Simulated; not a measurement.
# CrCe2In8, LDA: a self-consistent calculation at fixed positions

Program: an electronic-structure code (development build), plane waves with its own PAW datasets. The cell is a known structure type with other elements put in, at an estimated volume. It was generated, and needn't be a real material.

## Input

Lengths are in Å, energies in eV and positions fractional. Keys for the starting density, mixing and convergence are left out.

```yaml
crystal:
  lattice:
    - [4.60429355, 0.0, 0.0]
    - [0.0, 4.60429355, 0.0]
    - [0.0, 0.0, 12.08244755]
  atoms:
    - { symbol: Cr, position: [0.0, 0.0, 0.0] }
    - { symbol: Ce, position: [0.0, 0.0, 0.30704] }
    - { symbol: Ce, position: [0.0, 0.0, 0.69296] }
    - { symbol: In, position: [0.5, 0.0, 0.5] }
    - { symbol: In, position: [0.0, 0.5, 0.5] }
    - { symbol: In, position: [0.5, 0.0, 0.11944] }
    - { symbol: In, position: [0.0, 0.5, 0.11944] }
    - { symbol: In, position: [0.5, 0.0, 0.88056] }
    - { symbol: In, position: [0.0, 0.5, 0.88056] }
    - { symbol: In, position: [0.5, 0.5, 0.30563] }
    - { symbol: In, position: [0.5, 0.5, 0.69437] }
kpoints:
  mp_grid: { grid: [4, 4, 2], shift: [0.0, 0.0, 0.5] }
magnetization:
  spin_polarized: false
scf:
  occupations: { method: fermi_dirac }
  lower_state_search: "off"
hamiltonian:
  pseudopotentials: { kind: paw }
  xc: lda
basis:
  ecutwfc: 420
```

## Result

- Free energy: -59778.0643 eV per cell, -5434.3695 eV per atom (its zero depends on the PAW datasets)
- Energy extrapolated to zero smearing: -59777.7439 eV per cell
- Valence electrons: 142
- k-points at the start of the run: 6
- Spin: not polarised

Electrons near each atom are the smooth valence density's integral over a sphere (radii in Å: Cr 1.40, Ce 1.40, In 1.40). The spheres may overlap, only waves up to 11 Å⁻¹ are summed, and the values aren't ionic charges.

| Atom | Electrons |
|---|---|
| Cr 1 | 13.41 |
| Ce 2 | 9.40 |
| Ce 3 | 9.40 |
| In 4 | 11.52 |
| In 5 | 11.52 |
| In 6 | 11.62 |
| In 7 | 11.62 |
| In 8 | 11.62 |
| In 9 | 11.62 |
| In 10 | 11.55 |
| In 11 | 11.55 |

Long-wave Fourier components of the smooth valence density, as its integral over the cell times exp(-iG·r), in electrons:

| h k l | d, Å | Re | Im |
|---|---|---|---|
| 0 0 1 | 12.082 | 8.75 | 0.00 |
| 0 0 2 | 6.041 | 6.93 | 0.00 |
| 0 1 0 | 4.604 | 7.10 | 0.00 |
| 1 0 0 | 4.604 | 7.10 | 0.00 |
| 0 1 1 | 4.303 | 13.0 | 0.00 |
| 0 1 -1 | 4.303 | 13.0 | 0.00 |
| 1 0 1 | 4.303 | 13.0 | 0.00 |
| 1 0 -1 | 4.303 | 13.0 | 0.00 |
| 0 0 3 | 4.027 | -2.96 | 0.00 |
| 0 1 2 | 3.662 | 14.9 | 0.00 |
| 0 1 -2 | 3.662 | 14.9 | 0.00 |
| 1 0 2 | 3.662 | 14.9 | 0.00 |
| 1 0 -2 | 3.662 | 14.9 | 0.00 |
| 1 1 0 | 3.256 | -12.2 | 0.00 |

This state isn't known to be the ground state.
